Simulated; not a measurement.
# Tl2Se4In2, PBE: a self-consistent calculation at fixed positions

Program: an electronic-structure code (development build), plane waves with its own PAW datasets. The cell is a known structure type with other elements put in, then strained and with its atoms displaced. It was generated, and needn't be a real material.

## Input

Lengths are in Å, energies in eV and positions fractional. Keys for the starting density, mixing and convergence are left out.

```yaml
crystal:
  lattice:
    - [3.90285, -0.059082, 0.004451]
    - [-2.002591, 3.377592, 0.007426]
    - [0.017419, 0.043613, 14.947866]
  atoms:
    - { symbol: Tl, position: [0.240117, 0.673078, 0.497209] }
    - { symbol: Se, position: [0.989374, 0.007649, 0.318701] }
    - { symbol: Se, position: [0.022885, 0.04961, 0.667219] }
    - { symbol: Se, position: [0.261783, 0.635228, 0.164608] }
    - { symbol: Se, position: [0.352919, 0.633512, 0.849775] }
    - { symbol: Tl, position: [0.990754, 0.987565, 0.001284] }
    - { symbol: In, position: [0.737186, 0.387438, 0.234266] }
    - { symbol: In, position: [0.65492, 0.292029, 0.759363] }
kpoints:
  mp_grid: { grid: [5, 5, 2], shift: [0.5, 0.0, 0.5] }
magnetization:
  spin_polarized: false
scf:
  occupations: { method: fermi_dirac }
  lower_state_search: "off"
hamiltonian:
  pseudopotentials: { kind: paw }
  xc: pbe
basis:
  ecutwfc: 420
```

## Result

- Free energy: -55959.1029 eV per cell, -6994.8879 eV per atom (its zero depends on the PAW datasets)
- Energy extrapolated to zero smearing: -55959.0943 eV per cell
- Valence electrons: 116
- k-points at the start of the run: 25
- Spin: not polarised

Electrons near each atom are the smooth valence density's integral over a sphere (radii in Å: Tl 1.40, Se 1.40, In 1.40). The spheres may overlap, only waves up to 11 Å⁻¹ are summed, and the values aren't ionic charges.

| Atom | Electrons |
|---|---|
| Tl 1 | 11.14 |
| Se 2 | 15.24 |
| Se 3 | 15.15 |
| Se 4 | 15.67 |
| Se 5 | 15.17 |
| Tl 6 | 11.20 |
| In 7 | 12.19 |
| In 8 | 11.66 |

Long-wave Fourier components of the smooth valence density, as the integral over the cell of the density times exp(-iG·r), in electrons:

| h k l | d, Å | Re | Im |
|---|---|---|---|
| 0 0 1 | 14.948 | 4.86 | -1.70 |
| 0 0 2 | 7.474 | -29.0 | -1.17 |
| 0 0 3 | 4.982 | -4.57 | 6.16 |
| 0 0 4 | 3.737 | 8.85 | 3.29 |
| 1 -1 0 | 3.416 | 3.26 | 13.4 |
| 0 1 0 | 3.347 | 2.98 | 7.52 |
| 1 -1 -1 | 3.331 | 0.70 | 0.94 |
| 1 -1 1 | 3.330 | -5.18 | 9.34 |
| 1 0 0 | 3.327 | 18.2 | -14.1 |
| 0 1 1 | 3.270 | -2.66 | 7.75 |
| 0 1 -1 | 3.262 | -14.2 | 1.07 |
| 1 0 1 | 3.251 | -7.39 | -11.1 |
| 1 0 -1 | 3.244 | -9.11 | 7.66 |
| 1 -1 -2 | 3.108 | 5.16 | 2.05 |

This state isn't known to be the ground state.
